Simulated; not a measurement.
# Ni2Sc2Zn2Te6, PBE: a self-consistent calculation at fixed positions

Program: an electronic-structure code (development build), plane waves with its own PAW datasets. The cell is a known structure type with other elements put in, then strained and with its atoms displaced. It was generated, and needn't be a real material.

## Input

Lengths are in Å, energies in eV and positions fractional. Keys for the starting density, mixing and convergence are left out.

```yaml
crystal:
  lattice:
    - [4.142171, -0.037677, -0.009298]
    - [2.143067, -7.62593, -0.068975]
    - [0.024608, -0.089113, -10.640874]
  atoms:
    - { symbol: Ni, position: [0.730344, 0.492751, 0.756033] }
    - { symbol: Ni, position: [0.261291, 0.498068, 0.231816] }
    - { symbol: Sc, position: [0.007017, 0.023634, 0.98537] }
    - { symbol: Sc, position: [0.035417, 0.01307, 0.510391] }
    - { symbol: Zn, position: [0.418743, 0.104634, 0.767321] }
    - { symbol: Zn, position: [0.538893, 0.898576, 0.27184] }
    - { symbol: Te, position: [0.364839, 0.227588, 0.96445] }
    - { symbol: Te, position: [0.673051, 0.741145, 0.435469] }
    - { symbol: Te, position: [0.615923, 0.75471, 0.046507] }
    - { symbol: Te, position: [0.370285, 0.254142, 0.555767] }
    - { symbol: Te, position: [0.068408, 0.83785, 0.717162] }
    - { symbol: Te, position: [0.980717, 0.134041, 0.272811] }
kpoints:
  mp_grid: { grid: [5, 3, 2], shift: [0.5, 0.0, 0.0] }
magnetization:
  spin_polarized: false
scf:
  occupations: { method: fermi_dirac }
  lower_state_search: "off"
hamiltonian:
  pseudopotentials: { kind: paw }
  xc: pbe
basis:
  ecutwfc: 420
```

## Result

- Free energy: -64466.6103 eV per cell, -5372.2175 eV per atom (its zero depends on the PAW datasets)
- Energy extrapolated to zero smearing: -64466.3377 eV per cell
- Valence electrons: 178
- k-points at the start of the run: 16
- Spin: not polarised

Electrons near each atom are the smooth valence density's integral over a sphere (radii in Å: Ni 1.38, Sc 1.40, Zn 1.40, Te 1.40). The spheres may overlap, only waves up to 11 Å⁻¹ are summed, and the values aren't ionic charges.

| Atom | Electrons |
|---|---|
| Ni 1 | 16.79 |
| Ni 2 | 16.79 |
| Sc 3 | 9.68 |
| Sc 4 | 9.76 |
| Zn 5 | 11.46 |
| Zn 6 | 11.80 |
| Te 7 | 14.40 |
| Te 8 | 14.39 |
| Te 9 | 14.11 |
| Te 10 | 14.22 |
| Te 11 | 14.14 |
| Te 12 | 14.21 |

Long-wave Fourier components of the smooth valence density, as its integral over the cell times exp(-iG·r), in electrons:

| h k l | d, Å | Re | Im |
|---|---|---|---|
| 0 0 1 | 10.640 | -1.87 | -0.22 |
| 0 1 0 | 7.605 | 21.8 | -1.69 |
| 0 1 1 | 6.237 | 6.78 | -3.24 |
| 0 1 -1 | 6.139 | -11.5 | -2.70 |
| 0 0 2 | 5.320 | -17.3 | 1.02 |
| 0 1 2 | 4.394 | 20.5 | 3.47 |
| 0 1 -2 | 4.325 | 16.8 | -9.65 |
| 1 1 0 | 4.015 | -17.5 | -7.03 |
| 1 0 0 | 3.978 | -13.0 | -7.08 |
| 0 2 0 | 3.803 | -1.30 | -6.07 |
| 1 1 1 | 3.767 | -0.12 | 2.58 |
| 1 1 -1 | 3.746 | -5.47 | -5.64 |
| 1 0 -1 | 3.726 | -0.61 | -2.76 |
| 1 0 1 | 3.725 | -12.5 | -2.07 |

This state isn't known to be the ground state.
